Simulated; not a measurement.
# YbRu2Ge2, r2SCAN: a self-consistent calculation at fixed positions

Program: an electronic-structure code (development build), plane waves with its own PAW datasets. The cell is a known structure type with other elements put in, then strained and with its atoms displaced. It was generated, and needn't be a real material.

## Input

Lengths are in Å, energies in eV and positions fractional. Keys for the starting density, mixing and convergence are left out.

```yaml
crystal:
  lattice:
    - [0.005154, 4.173045, 0.018509]
    - [4.168808, 0.005154, -0.039761]
    - [2.135343, 2.066587, -4.972824]
  atoms:
    - { symbol: Yb, position: [0.003191, 0.996574, 0.993925] }
    - { symbol: Ru, position: [0.762086, 0.246031, 0.505276] }
    - { symbol: Ru, position: [0.252138, 0.749109, 0.513706] }
    - { symbol: Ge, position: [0.392558, 0.371751, 0.24806] }
    - { symbol: Ge, position: [0.62507, 0.64165, 0.739474] }
kpoints:
  mp_grid: { grid: [5, 5, 4], shift: [0.5, 0.5, 0.0] }
magnetization:
  spin_polarized: false
scf:
  occupations: { method: fermi_dirac, width: 0.0677 }
  lower_state_search: standard
hamiltonian:
  pseudopotentials: { kind: paw }
  xc: r2scan
basis:
  ecutwfc: 500
```

## Result

- Free energy: -34195.9514 eV per cell, -6839.1903 eV per atom (its zero depends on the PAW datasets)
- Energy extrapolated to zero smearing: -34195.9050 eV per cell
- Valence electrons: 84
- k-points at the start of the run: 51
- Spin: not polarised

Electrons near each atom are the smooth valence density's integral over a sphere (radii in Å: Yb 1.40, Ru 1.40, Ge 1.40). The spheres may overlap, only waves up to 11 Å⁻¹ are summed, and the values aren't ionic charges.

| Atom | Electrons |
|---|---|
| Yb 1 | 22.01 |
| Ru 2 | 15.47 |
| Ru 3 | 15.48 |
| Ge 4 | 13.51 |
| Ge 5 | 13.74 |

Long-wave Fourier components of the smooth valence density, as its integral over the cell times exp(-iG·r), in electrons:

| h k l | d, Å | Re | Im |
|---|---|---|---|
| 0 0 1 | 4.961 | -6.72 | 2.34 |
| 0 1 1 | 3.870 | 1.69 | 1.21 |
| 1 0 0 | 3.859 | 3.05 | 0.50 |
| 1 0 1 | 3.834 | 4.34 | 0.59 |
| 0 1 0 | 3.817 | 4.34 | 1.01 |
| 1 1 1 | 2.953 | 16.4 | 1.24 |
| 1 -1 0 | 2.945 | 16.3 | 0.22 |
| 0 1 2 | 2.616 | 28.5 | 1.81 |
| 1 0 -1 | 2.603 | 26.2 | -2.03 |
| 1 0 2 | 2.581 | 28.3 | 1.21 |
| 0 1 -1 | 2.567 | 28.5 | -1.32 |
| 1 -1 -1 | 2.555 | 32.6 | -1.27 |
| 1 1 2 | 2.546 | 30.0 | -1.26 |
| 1 1 0 | 2.529 | 30.7 | -0.44 |

This state isn't known to be the ground state.
